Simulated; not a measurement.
# Sb4Sn2Zn2, PBE: a self-consistent calculation at fixed positions

Program: an electronic-structure code (development build), plane waves with its own PAW datasets. The cell is a known structure type with other elements put in, then strained and with its atoms displaced. It was generated, and needn't be a real material.

## Input

Lengths are in Å, energies in eV and positions fractional. Keys for the starting density, mixing and convergence are left out.

```yaml
crystal:
  lattice:
    - [-0.031873, 6.315339, 0.147169]
    - [6.254482, -0.031873, 0.028657]
    - [3.083127, 2.99703, -5.973436]
  atoms:
    - { symbol: Sb, position: [0.372192, 0.390874, 0.755753] }
    - { symbol: Sb, position: [0.615148, 0.121121, 0.254396] }
    - { symbol: Sb, position: [0.871083, 0.861136, 0.755232] }
    - { symbol: Sb, position: [0.135051, 0.629951, 0.25198] }
    - { symbol: Sn, position: [0.496974, 0.497166, 0.003442] }
    - { symbol: Sn, position: [0.257704, 0.754634, 0.494656] }
    - { symbol: Zn, position: [0.000223, 0.993715, 0.003403] }
    - { symbol: Zn, position: [0.752239, 0.259533, 0.493758] }
kpoints:
  mp_grid: { grid: [3, 3, 3], shift: [0.5, 0.5, 0.0] }
magnetization:
  spin_polarized: false
scf:
  occupations: { method: fermi_dirac }
  lower_state_search: "off"
hamiltonian:
  pseudopotentials: { kind: paw }
  xc: pbe
basis:
  ecutwfc: 420
```

## Result

- Free energy: -44623.2505 eV per cell, -5577.9063 eV per atom (its zero depends on the PAW datasets)
- Energy extrapolated to zero smearing: -44623.2480 eV per cell
- Valence electrons: 112
- k-points at the start of the run: 14
- Spin: not polarised

Electrons near each atom are the smooth valence density's integral over a sphere (radii in Å: Sb 1.40, Sn 1.40, Zn 1.40). The spheres may overlap, only waves up to 11 Å⁻¹ are summed, and the values aren't ionic charges.

| Atom | Electrons |
|---|---|
| Sb 1 | 13.30 |
| Sb 2 | 13.28 |
| Sb 3 | 13.23 |
| Sb 4 | 13.30 |
| Sn 5 | 12.53 |
| Sn 6 | 12.53 |
| Zn 7 | 11.18 |
| Zn 8 | 11.15 |

Long-wave Fourier components of the smooth valence density, as its integral over the cell times exp(-iG·r), in electrons:

| h k l | d, Å | Re | Im |
|---|---|---|---|
| 0 0 1 | 6.056 | 0.38 | -1.29 |
| 1 0 0 | 5.707 | -2.58 | -2.26 |
| 0 1 0 | 5.579 | -2.40 | 3.33 |
| 0 1 1 | 5.535 | -2.06 | -2.67 |
| 1 0 1 | 5.491 | -1.53 | 1.61 |
| 1 -1 0 | 4.465 | -0.08 | -0.09 |
| 1 1 1 | 4.419 | 0.03 | 1.03 |
| 1 -1 -1 | 3.640 | 39.1 | -41.3 |
| 1 1 0 | 3.639 | 37.1 | 40.2 |
| 1 -1 1 | 3.549 | 37.3 | 40.5 |
| 1 1 2 | 3.504 | 34.6 | -40.0 |
| 1 0 -1 | 3.476 | 1.28 | -1.12 |
| 0 1 -1 | 3.407 | 1.07 | 1.99 |
| 0 1 2 | 3.377 | 0.94 | -1.43 |

This state isn't known to be the ground state.
